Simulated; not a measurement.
# F2S2Tm2, BLYP +U with spin-orbit coupling: a self-consistent calculation at fixed positions

Program: an electronic-structure code (development build), plane waves with its own PAW datasets. The cell is a known structure type with other elements put in, at an estimated volume. It was generated, and needn't be a real material.

## Input

Lengths are in Å, energies in eV and positions fractional. Keys for the starting density, mixing and convergence are left out.

```yaml
crystal:
  lattice:
    - [3.758074, 0.0, 0.0]
    - [0.0, 3.758074, 0.0]
    - [0.0, 0.0, 6.672685]
  atoms:
    - { symbol: F, position: [0.75, 0.25, 0.0] }
    - { symbol: F, position: [0.25, 0.75, 0.0] }
    - { symbol: S, position: [0.25, 0.25, 0.6487] }
    - { symbol: S, position: [0.75, 0.75, 0.3513] }
    - { symbol: Tm, position: [0.25, 0.25, 0.2296], spin: 2, spin_axis: [0.0, 0.0, 1.0] }
    - { symbol: Tm, position: [0.75, 0.75, 0.7704], spin: -2, spin_axis: [0.0, 0.0, 1.0] }
kpoints:
  mp_grid: { grid: [5, 5, 3], shift: [0.0, 0.0, 0.0] }
magnetization:
  noncollinear: true
  spin_orbit: true
scf:
  occupations: { method: fermi_dirac, width: 0.0129 }
hamiltonian:
  pseudopotentials: { kind: paw_fr }
  xc: blyp
  hubbard:
    projectors: all-electron-ortho-atomic
    sites: [{ species: Tm, l: f, u_eff: 3.12 }]
basis:
  ecutwfc: 420
```

## Result

- Free energy: -29344.7454 eV per cell, -4890.7909 eV per atom (its zero depends on the PAW datasets)
- Energy extrapolated to zero smearing: -29344.7440 eV per cell
- Valence electrons: 72
- k-points at the start of the run: 75 (the crystal's symmetry wasn't imposed)
- Spin: spinor wavefunctions
- Total spin moment of the cell: about (0.0, -2.0, 0.0) μB

Electrons near each atom are the smooth valence density's integral over a sphere (radii in Å: F 0.96, S 1.32, Tm 1.40). The spheres may overlap, only waves up to 11 Å⁻¹ are summed, and the values aren't ionic charges. The spin moments are the program's own, under a smooth weight round each atom that overlaps its neighbours', so an atom can show some of a neighbour's spin and they needn't add up to the total.

| Atom | Electrons | Spin moment (x, y, z), μB |
|---|---|---|
| F 1 | 6.74 | 0.00, -0.02, 0.00 |
| F 2 | 6.74 | 0.00, -0.02, 0.00 |
| S 3 | 5.48 | 0.00, -0.03, -0.01 |
| S 4 | 5.48 | 0.00, -0.04, 0.01 |
| Tm 5 | 20.67 | 0.00, -0.94, 1.26 |
| Tm 6 | 20.67 | -0.02, -0.94, -1.26 |

Eigenvalues of the Hubbard occupation matrices (spin and orbital together):

- Tm 5 4f: 0.02 0.14 1.00 1.00 1.00 1.00 1.00 1.00 1.00 1.00 1.00 1.00 1.00 1.00
- Tm 6 4f: 0.02 0.14 1.00 1.00 1.00 1.00 1.00 1.00 1.00 1.00 1.00 1.00 1.00 1.00

Long-wave Fourier components of the smooth valence density, as the integral over the cell of the density times exp(-iG·r), in electrons:

| h k l | d, Å | Re | Im |
|---|---|---|---|
| 0 0 1 | 6.673 | 12.5 | 0.00 |
| 0 0 2 | 3.336 | -22.4 | 0.00 |
| 0 1 1 | 3.275 | -27.4 | -0.01 |
| 0 1 -1 | 3.275 | 27.4 | 0.01 |
| 1 0 1 | 3.275 | -27.4 | 0.00 |
| 1 0 -1 | 3.275 | 27.4 | 0.00 |
| 1 1 0 | 2.657 | -23.0 | -0.01 |
| 1 -1 0 | 2.657 | 23.0 | -0.01 |
| 0 1 2 | 2.495 | -10.5 | 0.00 |
| 0 1 -2 | 2.495 | 10.5 | 0.00 |
| 1 0 2 | 2.495 | -10.5 | 0.00 |
| 1 0 -2 | 2.495 | 10.5 | 0.00 |
| 1 1 1 | 2.469 | 8.36 | 0.00 |
| 1 1 -1 | 2.469 | 8.36 | 0.00 |

This state isn't known to be the ground state. An open f shell has many self-consistent states, and a run often ends in a higher one.
